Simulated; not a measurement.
# Al2V4O8, r2SCAN +U: a self-consistent calculation at fixed positions

Program: an electronic-structure code (development build), plane waves with its own PAW datasets. The cell matches entry 9012337 of the Crystallography Open Database, at 0.982 times its volume per atom.

## Input

Lengths are in Å, energies in eV and positions fractional. Keys for the starting density, mixing and convergence are left out.

```yaml
crystal:
  lattice:
    - [0.0, 4.07106526, 4.07106526]
    - [4.07106526, 0.0, 4.07106526]
    - [4.07106526, 4.07106526, 0.0]
  atoms:
    - { symbol: Al, position: [0.0, 0.0, 0.0] }
    - { symbol: Al, position: [0.25, 0.25, 0.25] }
    - { symbol: V, position: [0.625, 0.625, 0.625] }
    - { symbol: V, position: [0.125, 0.625, 0.625] }
    - { symbol: V, position: [0.625, 0.625, 0.125] }
    - { symbol: V, position: [0.625, 0.125, 0.625] }
    - { symbol: O, position: [0.376, 0.376, 0.376] }
    - { symbol: O, position: [0.378, 0.874, 0.874] }
    - { symbol: O, position: [0.376, 0.376, 0.872] }
    - { symbol: O, position: [0.874, 0.378, 0.874] }
    - { symbol: O, position: [0.872, 0.376, 0.376] }
    - { symbol: O, position: [0.874, 0.874, 0.874] }
    - { symbol: O, position: [0.376, 0.872, 0.376] }
    - { symbol: O, position: [0.874, 0.874, 0.378] }
  symmetry: { detect: false, time_reversal: true }
kpoints:
  mp_grid: { grid: [4, 4, 4], shift: [0.0, 0.0, 0.0] }
magnetization:
  spin_polarized: true
scf:
  occupations: { method: fermi_dirac, width: 0.0266 }
  lower_state_search: "off"
hamiltonian:
  pseudopotentials: { kind: paw }
  xc: r2scan
  hubbard:
    projectors: atomic
    sites: [{ species: V, l: d, u: 2.97, j: 0.85 }]
basis:
  ecutwfc: 500
```

## Result

- Free energy: -17310.5153 eV per cell, -1236.4654 eV per atom (its zero depends on the PAW datasets)
- Energy extrapolated to zero smearing: -17310.5107 eV per cell
- Valence electrons: 106
- k-points at the start of the run: 36
- Spin: collinear
- Total spin moment of the cell: about 0.0 μB

Electrons near each atom are the smooth valence density's integral over a sphere (radii in Å: Al 1.40, V 1.40, O 0.95). The spheres may overlap, only waves up to 11 Å⁻¹ are summed, and the values aren't ionic charges. The spin moments are the program's own, from other spheres that don't overlap.

| Atom | Electrons | Spin moment, μB |
|---|---|---|
| Al 1 | 4.21 | 0.00 |
| Al 2 | 4.21 | 0.00 |
| V 3 | 12.89 | -1.81 |
| V 4 | 12.89 | -1.81 |
| V 5 | 12.89 | 1.81 |
| V 6 | 12.89 | 1.81 |
| O 7 | 5.91 | -0.01 |
| O 8 | 5.91 | -0.01 |
| O 9 | 5.91 | 0.01 |
| O 10 | 5.91 | 0.01 |
| O 11 | 5.91 | -0.01 |
| O 12 | 5.91 | -0.01 |
| O 13 | 5.91 | 0.01 |
| O 14 | 5.91 | 0.01 |

Long-wave Fourier components of the smooth valence density, as its integral over the cell times exp(-iG·r), in electrons:

| h k l | d, Å | Re | Im |
|---|---|---|---|
| 0 0 1 | 4.701 | -13.7 | 13.7 |
| 0 1 0 | 4.701 | -13.7 | 13.7 |
| 1 0 0 | 4.701 | -13.7 | 13.7 |
| 1 1 1 | 4.701 | -13.7 | -13.7 |
| 0 1 -1 | 2.879 | 0.63 | 0.00 |
| 1 0 -1 | 2.879 | 0.69 | 0.00 |
| 1 1 2 | 2.879 | 0.69 | 0.00 |
| 1 2 1 | 2.879 | 0.69 | 0.00 |
| 1 -1 0 | 2.879 | 0.69 | 0.00 |
| 2 1 1 | 2.879 | 0.63 | 0.00 |
| 0 1 2 | 2.455 | 10.1 | 10.1 |
| 0 2 1 | 2.455 | 10.1 | 10.1 |
| 1 0 2 | 2.455 | 10.2 | 10.2 |
| 1 1 -1 | 2.455 | 10.2 | -10.2 |

This state isn't known to be the ground state.
